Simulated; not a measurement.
# SbCl6Rb2, r2SCAN50: a self-consistent calculation at fixed positions

Program: an electronic-structure code (development build), plane waves with its own PAW datasets. The cell matches entry 1518096 of the Crystallography Open Database, at 0.995 times its volume per atom.

## Input

Lengths are in Å, energies in eV and positions fractional. Keys for the starting density, mixing and convergence are left out.

```yaml
crystal:
  lattice:
    - [0.0, 5.060668, 5.060668]
    - [5.060668, 0.0, 5.060668]
    - [5.060668, 5.060668, 0.0]
  atoms:
    - { symbol: Sb, position: [0.0, 0.0, 0.0] }
    - { symbol: Cl, position: [0.7603, 0.2397, 0.2397] }
    - { symbol: Cl, position: [0.2397, 0.7603, 0.2397] }
    - { symbol: Cl, position: [0.2397, 0.7603, 0.7603] }
    - { symbol: Cl, position: [0.7603, 0.2397, 0.7603] }
    - { symbol: Cl, position: [0.2397, 0.2397, 0.7603] }
    - { symbol: Cl, position: [0.7603, 0.7603, 0.2397] }
    - { symbol: Rb, position: [0.25, 0.25, 0.25] }
    - { symbol: Rb, position: [0.75, 0.75, 0.75] }
kpoints:
  mp_grid: { grid: [2, 2, 2], shift: [0, 0, 0] }
magnetization:
  spin_polarized: false
scf:
  occupations: { method: fermi_dirac }
hamiltonian:
  pseudopotentials: { kind: paw }
  xc: r2scan50
basis:
  ecutwfc: 500
```

## Result

The hybrid ran on the mesh above. Its free energy and density were then corrected to a 3×3×3 mesh, by adding the change that an r2SCAN run showed between the two meshes.

- Free energy: -19566.1496 eV per cell, -2174.0166 eV per atom (its zero depends on the PAW datasets)
- Valence electrons: 75
- k-points at the start of the run: 3
- Spin: not polarised

Electrons near each atom are the smooth valence density's integral over a sphere (radii in Å: Sb 1.40, Cl 1.28, Rb 1.40). The spheres may overlap, only waves up to 11 Å⁻¹ are summed, and the values aren't ionic charges.

| Atom | Electrons |
|---|---|
| Sb 1 | 13.13 |
| Cl 2 | 6.27 |
| Cl 3 | 6.27 |
| Cl 4 | 6.27 |
| Cl 5 | 6.27 |
| Cl 6 | 6.27 |
| Cl 7 | 6.27 |
| Rb 8 | 7.44 |
| Rb 9 | 7.44 |

Long-wave Fourier components of the smooth valence density, as the integral over the cell of the density times exp(-iG·r), in electrons:

| h k l | d, Å | Re | Im |
|---|---|---|---|
| 0 0 1 | 5.844 | 14.7 | 0.00 |
| 0 1 0 | 5.844 | 14.7 | 0.00 |
| 1 0 0 | 5.844 | 14.7 | 0.00 |
| 1 1 1 | 5.844 | 14.7 | 0.00 |
| 0 1 1 | 5.061 | 10.0 | 0.00 |
| 1 0 1 | 5.061 | 10.0 | 0.00 |
| 1 1 0 | 5.061 | 10.0 | 0.00 |
| 0 1 -1 | 3.578 | 11.4 | 0.00 |
| 1 0 -1 | 3.578 | 11.4 | 0.00 |
| 1 1 2 | 3.578 | 11.4 | 0.00 |
| 1 2 1 | 3.578 | 11.4 | 0.00 |
| 1 -1 0 | 3.578 | 11.4 | 0.00 |
| 2 1 1 | 3.578 | 11.4 | 0.00 |
| 0 1 2 | 3.052 | 8.35 | 0.00 |

This state isn't known to be the ground state.
